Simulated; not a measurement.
# Cs2Ni2Cl6, a composed functional +U: a self-consistent calculation at fixed positions

Program: an electronic-structure code (development build), plane waves with its own PAW datasets. The cell is strained, with displaced atoms. It was generated, and needn't be a real material.

## Input

Lengths are in Å, energies in eV and positions fractional. Keys for the starting density, mixing and convergence are left out.

```yaml
crystal:
  lattice:
    - [3.506886, 5.929637, 0.025022]
    - [-3.499159, 5.925176, 0.067673]
    - [-0.035401, 0.04442, 5.699493]
  atoms:
    - { symbol: Cs, position: [0.327705, 0.387948, 0.748049] }
    - { symbol: Cs, position: [0.66525, 0.643195, 0.249511] }
    - { symbol: Ni, position: [0.011341, 0.010286, 0.039243] }
    - { symbol: Ni, position: [0.004022, 0.999153, 0.464875] }
    - { symbol: Cl, position: [0.154709, 0.14401, 0.298512] }
    - { symbol: Cl, position: [0.830518, 0.313333, 0.727255] }
    - { symbol: Cl, position: [0.660978, 0.171497, 0.25831] }
    - { symbol: Cl, position: [0.846863, 0.853488, 0.735937] }
    - { symbol: Cl, position: [0.093243, 0.749837, 0.257541] }
    - { symbol: Cl, position: [0.329158, 0.840877, 0.768063] }
kpoints:
  mp_grid: { grid: [3, 3, 3], shift: [0.0, 0.0, 0.0] }
magnetization:
  spin_polarized: false
scf:
  occupations: { method: fermi_dirac, width: 0.0128 }
  lower_state_search: "off"
hamiltonian:
  pseudopotentials: { kind: paw }
  xc: { exchange: r2scan, correlation: pbesol }
  hubbard:
    projectors: all-electron-ortho-atomic
    sites: [{ species: Ni, l: d, u_eff: 6.89 }]
basis:
  ecutwfc: 500
```

## Result

- Free energy: -29617.7789 eV per cell, -2961.7779 eV per atom (its zero depends on the PAW datasets)
- Energy extrapolated to zero smearing: -29617.7789 eV per cell
- Valence electrons: 96
- k-points at the start of the run: 14
- Spin: not polarised

Electrons near each atom are the smooth valence density's integral over a sphere (radii in Å: Cs 1.40, Ni 1.38, Cl 1.28). The spheres may overlap, only waves up to 11 Å⁻¹ are summed, and the values aren't ionic charges.

| Atom | Electrons |
|---|---|
| Cs 1 | 6.71 |
| Cs 2 | 6.71 |
| Ni 3 | 17.77 |
| Ni 4 | 18.45 |
| Cl 5 | 6.54 |
| Cl 6 | 6.28 |
| Cl 7 | 6.34 |
| Cl 8 | 6.28 |
| Cl 9 | 6.71 |
| Cl 10 | 6.31 |

Eigenvalues of the Hubbard occupation matrices (for one spin):

- Ni 3 3d: 0.28 0.99 0.99 0.99 1.00
- Ni 4 3d: 0.34 0.98 0.99 0.99 0.99

Long-wave Fourier components of the smooth valence density, as its integral over the cell times exp(-iG·r), in electrons:

| h k l | d, Å | Re | Im |
|---|---|---|---|
| 1 0 0 | 6.035 | 34.9 | 0.07 |
| 0 1 0 | 6.027 | 35.0 | 0.20 |
| 1 1 0 | 5.927 | 38.1 | -2.08 |
| 0 0 1 | 5.699 | -3.19 | -7.21 |
| 0 1 1 | 4.180 | -0.92 | -8.33 |
| 1 0 -1 | 4.149 | -3.83 | 7.14 |
| 1 1 1 | 4.140 | -2.55 | -7.35 |
| 1 0 1 | 4.138 | -0.02 | -9.05 |
| 0 1 -1 | 4.103 | -0.71 | 10.2 |
| 1 1 -1 | 4.076 | 2.35 | 5.11 |
| 1 -1 0 | 3.503 | 29.5 | -3.49 |
| 2 1 0 | 3.444 | 27.1 | -1.97 |
| 1 2 0 | 3.439 | 28.1 | -3.46 |
| 2 0 0 | 3.017 | 17.2 | -3.22 |

This state isn't known to be the ground state.
